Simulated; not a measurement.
# PbTiO3, PBE0: a self-consistent calculation at fixed positions

Program: an electronic-structure code (development build), plane waves with its own PAW datasets. The cell is strained, with displaced atoms. It was generated, and needn't be a real material.

## Input

Lengths are in Å, energies in eV and positions fractional. Keys for the starting density, mixing and convergence are left out.

```yaml
crystal:
  lattice:
    - [3.915544, -0.00753, 0.016365]
    - [-0.00753, 3.868357, -0.016577]
    - [0.017525, -0.017751, 4.189624]
  atoms:
    - { symbol: Pb, position: [0.949386, 0.033003, 0.985133] }
    - { symbol: Ti, position: [0.517764, 0.501217, 0.590601], spin: 1.0 }
    - { symbol: O, position: [0.495451, 0.51029, 0.112603] }
    - { symbol: O, position: [0.532395, 0.986381, 0.549446] }
    - { symbol: O, position: [0.971136, 0.481108, 0.648347] }
kpoints:
  mp_grid: { grid: [3, 3, 3], shift: [0, 0, 0] }
magnetization:
  spin_polarized: true
scf:
  occupations: { method: fermi_dirac }
hamiltonian:
  pseudopotentials: { kind: paw }
  xc: pbe0
basis:
  ecutwfc: 420
```

## Result

The hybrid ran on the mesh above. Its free energy and density were then corrected to a 5×5×4 mesh, by adding the change that a PBE run showed between the two meshes.

- Free energy: -16111.4054 eV per cell, -3222.2811 eV per atom (its zero depends on the PAW datasets)
- Valence electrons: 44
- k-points at the start of the run: 14
- Spin: collinear, with every site's spin moment under 0.01 μB

Electrons near each atom are the smooth valence density's integral over a sphere (radii in Å: Pb 1.40, Ti 1.40, O 0.95). The spheres may overlap, only waves up to 11 Å⁻¹ are summed, and the values aren't ionic charges.

| Atom | Electrons |
|---|---|
| Pb 1 | 11.89 |
| Ti 2 | 11.86 |
| O 3 | 5.66 |
| O 4 | 5.76 |
| O 5 | 5.81 |

Long-wave Fourier components of the smooth valence density, as the integral over the cell of the density times exp(-iG·r), in electrons:

| h k l | d, Å | Re | Im |
|---|---|---|---|
| 0 0 1 | 4.189 | -1.80 | 7.93 |
| 1 0 0 | 3.915 | -4.69 | 5.68 |
| 0 1 0 | 3.868 | -4.44 | -1.63 |
| 1 0 1 | 2.873 | 9.03 | 2.06 |
| 0 1 -1 | 2.854 | 7.15 | 1.05 |
| 1 0 -1 | 2.849 | 12.2 | -1.84 |
| 0 1 1 | 2.830 | 8.27 | -3.65 |
| 1 -1 0 | 2.757 | 8.37 | 4.00 |
| 1 1 0 | 2.747 | 9.24 | -0.99 |
| 1 -1 1 | 2.316 | 8.45 | -0.35 |
| 1 1 -1 | 2.297 | 7.95 | 4.09 |
| 1 1 1 | 2.297 | 9.92 | -1.46 |
| 1 -1 -1 | 2.291 | 8.02 | 5.48 |
| 0 0 2 | 2.095 | 8.89 | -11.9 |

This state isn't known to be the ground state. A hybrid can settle in a wrong state on a partly filled d or f shell, so these values are doubtful.
